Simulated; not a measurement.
# Au4Yb4Mg4, a composed functional: a self-consistent calculation at fixed positions

Program: an electronic-structure code (development build), plane waves with its own PAW datasets. The cell is strained, with displaced atoms. It was generated, and needn't be a real material.

## Input

Lengths are in Å, energies in eV and positions fractional. Keys for the starting density, mixing and convergence are left out.

```yaml
crystal:
  lattice:
    - [7.083617, -0.016641, -0.00457]
    - [-0.009831, 4.206954, 0.01402]
    - [-0.005351, 0.027789, 8.312529]
  atoms:
    - { symbol: Au, position: [0.289315, 0.23201, 0.38107] }
    - { symbol: Au, position: [0.221101, 0.723375, 0.887526] }
    - { symbol: Au, position: [0.775788, 0.22966, 0.182937] }
    - { symbol: Au, position: [0.74428, 0.71835, 0.636513] }
    - { symbol: Yb, position: [0.075351, 0.28701, 0.673399] }
    - { symbol: Yb, position: [0.431613, 0.712924, 0.146245] }
    - { symbol: Yb, position: [0.552176, 0.350301, 0.805457] }
    - { symbol: Yb, position: [0.973799, 0.738517, 0.321983] }
    - { symbol: Mg, position: [0.09199, 0.265164, 0.051523] }
    - { symbol: Mg, position: [0.351845, 0.764675, 0.61009] }
    - { symbol: Mg, position: [0.637551, 0.203814, 0.451445] }
    - { symbol: Mg, position: [0.824376, 0.736266, 0.91094] }
kpoints:
  mp_grid: { grid: [3, 4, 2], shift: [0.0, 0.5, 0.5] }
magnetization:
  spin_polarized: false
scf:
  occupations: { method: methfessel_paxton, width: 0.0249 }
  lower_state_search: "off"
hamiltonian:
  pseudopotentials: { kind: paw }
  xc:
    exchange: { pbe: { weight: 1.0, kappa: 1.084, mu: 0.2732 } }
    correlation: { pbe: { weight: 1.0, beta: 0.0616 } }
basis:
  ecutwfc: 420
```

## Result

- Free energy: -116237.2204 eV per cell, -9686.4350 eV per atom (its zero depends on the PAW datasets)
- Energy extrapolated to zero smearing: -116237.2202 eV per cell
- Valence electrons: 212
- k-points at the start of the run: 12
- Spin: not polarised

Electrons near each atom are the smooth valence density's integral over a sphere (radii in Å: Au 1.40, Yb 1.40, Mg 1.40). The spheres may overlap, only waves up to 11 Å⁻¹ are summed, and the values aren't ionic charges.

| Atom | Electrons |
|---|---|
| Au 1 | 17.99 |
| Au 2 | 18.18 |
| Au 3 | 18.06 |
| Au 4 | 18.18 |
| Yb 5 | 22.20 |
| Yb 6 | 22.15 |
| Yb 7 | 22.34 |
| Yb 8 | 22.16 |
| Mg 9 | 9.30 |
| Mg 10 | 9.31 |
| Mg 11 | 9.34 |
| Mg 12 | 9.31 |

Long-wave Fourier components of the smooth valence density, as its integral over the cell times exp(-iG·r), in electrons:

| h k l | d, Å | Re | Im |
|---|---|---|---|
| 0 0 1 | 8.312 | -2.13 | 4.86 |
| 1 0 0 | 7.084 | 1.89 | -5.16 |
| 1 0 -1 | 5.395 | -10.7 | 2.11 |
| 1 0 1 | 5.388 | -8.42 | -9.27 |
| 0 1 0 | 4.207 | -22.0 | 3.66 |
| 0 0 2 | 4.156 | -33.1 | -4.13 |
| 0 1 1 | 3.764 | -2.28 | -3.57 |
| 0 1 -1 | 3.744 | -14.0 | 28.5 |
| 1 -1 0 | 3.624 | 3.89 | 0.44 |
| 1 1 0 | 3.610 | 7.58 | 0.91 |
| 1 0 -2 | 3.587 | -13.4 | -14.7 |
| 1 0 2 | 3.583 | 8.76 | -5.72 |
| 2 0 0 | 3.542 | -1.62 | -2.31 |
| 1 -1 -1 | 3.330 | -15.9 | -1.04 |

This state isn't known to be the ground state.
